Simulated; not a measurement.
# Ba2As, a composed functional: a self-consistent calculation at fixed positions

Program: an electronic-structure code (development build), plane waves with its own PAW datasets. The cell is a known structure type with other elements put in, at an estimated volume. It was generated, and needn't be a real material.

## Input

Lengths are in Å, energies in eV and positions fractional. Keys for the starting density, mixing and convergence are left out.

```yaml
crystal:
  lattice:
    - [0.0, 4.111385, 0.0]
    - [4.111385, 0.0, 0.0]
    - [2.055692, 2.055692, -7.434754]
  atoms:
    - { symbol: Ba, position: [0.37, 0.37, 0.26] }
    - { symbol: Ba, position: [0.63, 0.63, 0.74] }
    - { symbol: As, position: [0.0, 0.0, 0.0] }
kpoints:
  mp_grid: { grid: [3, 3, 2], shift: [0, 0, 0] }
magnetization:
  spin_polarized: false
scf:
  occupations: { method: fermi_dirac, width: 0.0123 }
hamiltonian:
  pseudopotentials: { kind: paw }
  xc: { exchange: pbe, correlation: pbe, exx: { coeff: 0.126 } }
basis:
  ecutwfc: 420
```

## Result

The hybrid ran on the mesh above. Its free energy and density were then corrected to a 5×5×3 mesh, by adding the change that a PBE run showed between the two meshes.

- Free energy: -16761.5558 eV per cell, -5587.1853 eV per atom (its zero depends on the PAW datasets)
- Valence electrons: 35
- k-points at the start of the run: 8
- Spin: not polarised

Electrons near each atom are the smooth valence density's integral over a sphere (radii in Å: Ba 1.40, As 1.40). The spheres may overlap, only waves up to 11 Å⁻¹ are summed, and the values aren't ionic charges.

| Atom | Electrons |
|---|---|
| Ba 1 | 7.33 |
| Ba 2 | 7.33 |
| As 3 | 13.94 |

Long-wave Fourier components of the smooth valence density, as its integral over the cell times exp(-iG·r), in electrons:

| h k l | d, Å | Re | Im |
|---|---|---|---|
| 0 0 1 | 7.435 | 13.2 | 0.00 |
| 0 1 0 | 3.963 | 4.93 | 0.00 |
| 0 1 1 | 3.963 | 4.93 | 0.00 |
| 1 0 0 | 3.963 | 4.93 | 0.00 |
| 1 0 1 | 3.963 | 4.93 | 0.00 |
| 0 0 2 | 3.717 | 2.14 | 0.00 |
| 0 1 -1 | 3.164 | 16.2 | 0.00 |
| 1 0 -1 | 3.164 | 16.2 | 0.00 |
| 0 1 2 | 3.164 | 16.2 | 0.00 |
| 1 0 2 | 3.164 | 16.2 | 0.00 |
| 1 1 1 | 2.907 | 16.3 | 0.00 |
| 1 -1 0 | 2.907 | 16.3 | 0.00 |
| 1 1 0 | 2.708 | 8.81 | 0.00 |
| 1 1 2 | 2.708 | 8.79 | 0.00 |

This state isn't known to be the ground state.
